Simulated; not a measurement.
# NbCuN2, a composed functional: a self-consistent calculation at fixed positions

Program: an electronic-structure code (development build), plane waves with its own PAW datasets. The cell is a known structure type with other elements put in, then strained and with its atoms displaced. It was generated, and needn't be a real material.

## Input

Lengths are in Å, energies in eV and positions fractional. Keys for the starting density, mixing and convergence are left out.

```yaml
crystal:
  lattice:
    - [3.223666, -0.068198, 0.037127]
    - [-1.670894, 2.794524, 0.02081]
    - [0.10819, -1.756011, 5.708496]
  atoms:
    - { symbol: Nb, position: [0.515311, 0.072486, 0.501009], spin: 1.0 }
    - { symbol: Cu, position: [0.958994, 0.979301, 0.014322], spin: 1.0 }
    - { symbol: "N", position: [0.093283, 0.208058, 0.36135] }
    - { symbol: "N", position: [0.984803, 0.84793, 0.684948] }
kpoints:
  mp_grid: { grid: [4, 4, 2], shift: [0, 0, 0] }
magnetization:
  spin_polarized: true
scf:
  occupations: { method: fermi_dirac }
hamiltonian:
  pseudopotentials: { kind: paw }
  xc:
    exchange: pbe
    correlation: pbe
    exx: { coeff: 0.144, omega: 0.301 }
basis:
  ecutwfc: 420
```

## Result

The hybrid ran on the mesh above. Its free energy and density were then corrected to a 7×7×3 mesh, by adding the change that a PBE run showed between the two meshes.

- Free energy: -11946.4771 eV per cell, -2986.6193 eV per atom (its zero depends on the PAW datasets)
- Valence electrons: 42
- k-points at the start of the run: 20
- Spin: collinear, with every site's spin moment under 0.01 μB

Electrons near each atom are the smooth valence density's integral over a sphere (radii in Å: Nb 1.40, Cu 1.40, N 1.02). The spheres may overlap, only waves up to 11 Å⁻¹ are summed, and the values aren't ionic charges.

| Atom | Electrons |
|---|---|
| Nb 1 | 12.19 |
| Cu 2 | 18.67 |
| N 3 | 5.22 |
| N 4 | 5.07 |

Long-wave Fourier components of the smooth valence density, as its integral over the cell times exp(-iG·r), in electrons:

| h k l | d, Å | Re | Im |
|---|---|---|---|
| 0 0 1 | 5.732 | 2.17 | -0.76 |
| 0 0 2 | 2.866 | 17.6 | -1.76 |
| 1 -1 0 | 2.794 | 12.8 | -0.73 |
| 1 0 0 | 2.712 | 13.4 | 2.60 |
| 0 1 -1 | 2.710 | 11.7 | 5.54 |
| 1 -1 1 | 2.697 | 20.8 | 2.23 |
| 0 1 0 | 2.649 | 21.4 | -1.27 |
| 1 0 -1 | 2.576 | 16.9 | 4.27 |
| 1 -1 -1 | 2.360 | 11.8 | 4.19 |
| 1 0 1 | 2.343 | 13.6 | 3.22 |
| 0 1 -2 | 2.290 | 11.1 | 1.21 |
| 1 -1 2 | 2.194 | 3.70 | -0.49 |
| 0 1 1 | 2.183 | 3.58 | 3.97 |
| 1 0 -2 | 2.103 | 3.52 | 5.23 |

This state isn't known to be the ground state.
